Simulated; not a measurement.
# AuBi, a composed functional: a self-consistent calculation at fixed positions

Program: an electronic-structure code (development build), plane waves with its own PAW datasets. The system is an isolated atom, molecule or cluster in a periodic box.

## Input

Lengths are in Å, energies in eV and positions fractional. Keys for the starting density, mixing and convergence are left out.

```yaml
crystal:
  lattice:
    - [8.504051, 0.0, 0.0]
    - [0.0, 10.934485, 0.0]
    - [0.0, 0.0, 9.167139]
  atoms:
    - { symbol: Au, position: [0.430850606, 0.360274843, 0.401478347], spin: 1.0 }
    - { symbol: Bi, position: [0.569149394, 0.639725157, 0.598521653], spin: -3.0 }
kpoints:
  mp_grid: { grid: [1, 1, 1], shift: [0, 0, 0] }
magnetization:
  spin_polarized: true
scf:
  occupations: { method: fermi_dirac }
hamiltonian:
  pseudopotentials: { kind: paw }
  xc: { exchange: pbe, correlation: pbe, exx: { coeff: 0.392 } }
basis:
  ecutwfc: 420
```

## Result

- Free energy: -25542.4983 eV per cell, -12771.2492 eV per atom (its zero depends on the PAW datasets)
- Energy extrapolated to zero smearing: -25542.4983 eV per cell
- Valence electrons: 34
- k-points at the start of the run: 1
- Spin: collinear
- Total spin moment of the cell: about -2.0 μB

Electrons near each atom are the smooth valence density's integral over a sphere (radii in Å: Au 1.40, Bi 1.40). The spheres may overlap, only waves up to 11 Å⁻¹ are summed, and the values aren't ionic charges. The spin moments are the program's own, from other spheres that don't overlap.

| Atom | Electrons | Spin moment, μB |
|---|---|---|
| Au 1 | 17.60 | 0.48 |
| Bi 2 | 12.63 | -1.76 |

Long-wave Fourier components of the smooth valence density, as its integral over the cell times exp(-iG·r), in electrons:

| h k l | d, Å | Re | Im |
|---|---|---|---|
| 0 1 0 | 10.934 | -20.8 | -3.25 |
| 0 0 1 | 9.167 | -25.9 | -2.47 |
| 1 0 0 | 8.504 | -28.5 | -1.79 |
| 0 1 1 | 7.025 | 2.34 | 4.30 |
| 0 1 -1 | 7.025 | 29.3 | 1.10 |
| 1 1 0 | 6.713 | 7.75 | 4.17 |
| 1 -1 0 | 6.713 | 27.1 | -1.84 |
| 1 0 1 | 6.234 | 14.6 | 3.75 |
| 1 0 -1 | 6.234 | 28.9 | -0.79 |
| 0 2 0 | 5.467 | -5.11 | 4.28 |
| 1 1 1 | 5.416 | 9.85 | -4.08 |
| 1 1 -1 | 5.416 | -21.7 | -2.77 |
| 1 -1 1 | 5.416 | -27.7 | -0.76 |
| 1 -1 -1 | 5.416 | -13.8 | 3.78 |

This state isn't known to be the ground state.
